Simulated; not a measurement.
# F6Cs2Cu, PBE: a self-consistent calculation at fixed positions

Program: an electronic-structure code (development build), plane waves with its own PAW datasets. The cell is strained, with displaced atoms. It was generated, and needn't be a real material.

## Input

Lengths are in Å, energies in eV and positions fractional. Keys for the starting density, mixing and convergence are left out.

```yaml
crystal:
  lattice:
    - [-3.140287, 3.158034, 4.424055]
    - [3.16238, -3.136648, 4.424556]
    - [3.139321, 3.135682, -4.408923]
  atoms:
    - { symbol: F, position: [0.242486, 0.229213, 0.049863] }
    - { symbol: F, position: [0.753976, 0.785162, 0.937379] }
    - { symbol: F, position: [0.272713, 0.273949, 0.47201] }
    - { symbol: F, position: [0.230153, 0.810666, 0.043417] }
    - { symbol: F, position: [0.798935, 0.806363, 0.591583] }
    - { symbol: F, position: [0.83002, 0.162849, 0.990938] }
    - { symbol: Cs, position: [0.730595, 0.22461, 0.489689] }
    - { symbol: Cs, position: [0.306933, 0.754605, 0.56988] }
    - { symbol: Cu, position: [0.985371, 0.97073, 0.993602] }
kpoints:
  mp_grid: { grid: [4, 4, 4], shift: [0.0, 0.5, 0.5] }
magnetization:
  spin_polarized: false
scf:
  occupations: { method: gaussian, width: 0.0748 }
  lower_state_search: "off"
hamiltonian:
  pseudopotentials: { kind: paw }
  xc: pbe
basis:
  ecutwfc: 420
```

## Result

- Free energy: -22815.2156 eV per cell, -2535.0240 eV per atom (its zero depends on the PAW datasets)
- Energy extrapolated to zero smearing: -22815.1985 eV per cell
- Valence electrons: 79
- k-points at the start of the run: 32
- Spin: not polarised

Electrons near each atom are the smooth valence density's integral over a sphere (radii in Å: F 0.96, Cs 1.40, Cu 1.40). The spheres may overlap, only waves up to 11 Å⁻¹ are summed, and the values aren't ionic charges.

| Atom | Electrons |
|---|---|
| F 1 | 6.59 |
| F 2 | 6.81 |
| F 3 | 6.60 |
| F 4 | 6.66 |
| F 5 | 6.68 |
| F 6 | 6.86 |
| Cs 7 | 6.70 |
| Cs 8 | 6.73 |
| Cu 9 | 21.53 |

Long-wave Fourier components of the smooth valence density, as its integral over the cell times exp(-iG·r), in electrons:

| h k l | d, Å | Re | Im |
|---|---|---|---|
| 0 1 0 | 5.145 | 26.9 | 3.13 |
| 1 0 0 | 5.140 | 19.3 | 0.68 |
| 1 0 -1 | 5.121 | 31.2 | 0.05 |
| 0 1 -1 | 5.117 | 32.2 | 2.84 |
| 1 -1 0 | 4.454 | 22.4 | 3.85 |
| 0 0 1 | 4.452 | 18.7 | 4.03 |
| 1 1 -1 | 4.424 | 19.3 | -0.21 |
| 1 -1 -1 | 3.151 | 15.3 | -2.98 |
| 1 1 0 | 3.149 | 10.3 | 7.92 |
| 1 -1 1 | 3.147 | 11.1 | 3.20 |
| 0 2 -1 | 3.139 | 14.3 | 2.29 |
| 2 0 -1 | 3.139 | 13.6 | 1.30 |
| 1 1 -2 | 3.127 | 15.0 | 7.54 |
| 0 1 1 | 2.689 | 11.5 | 5.18 |

This state isn't known to be the ground state.
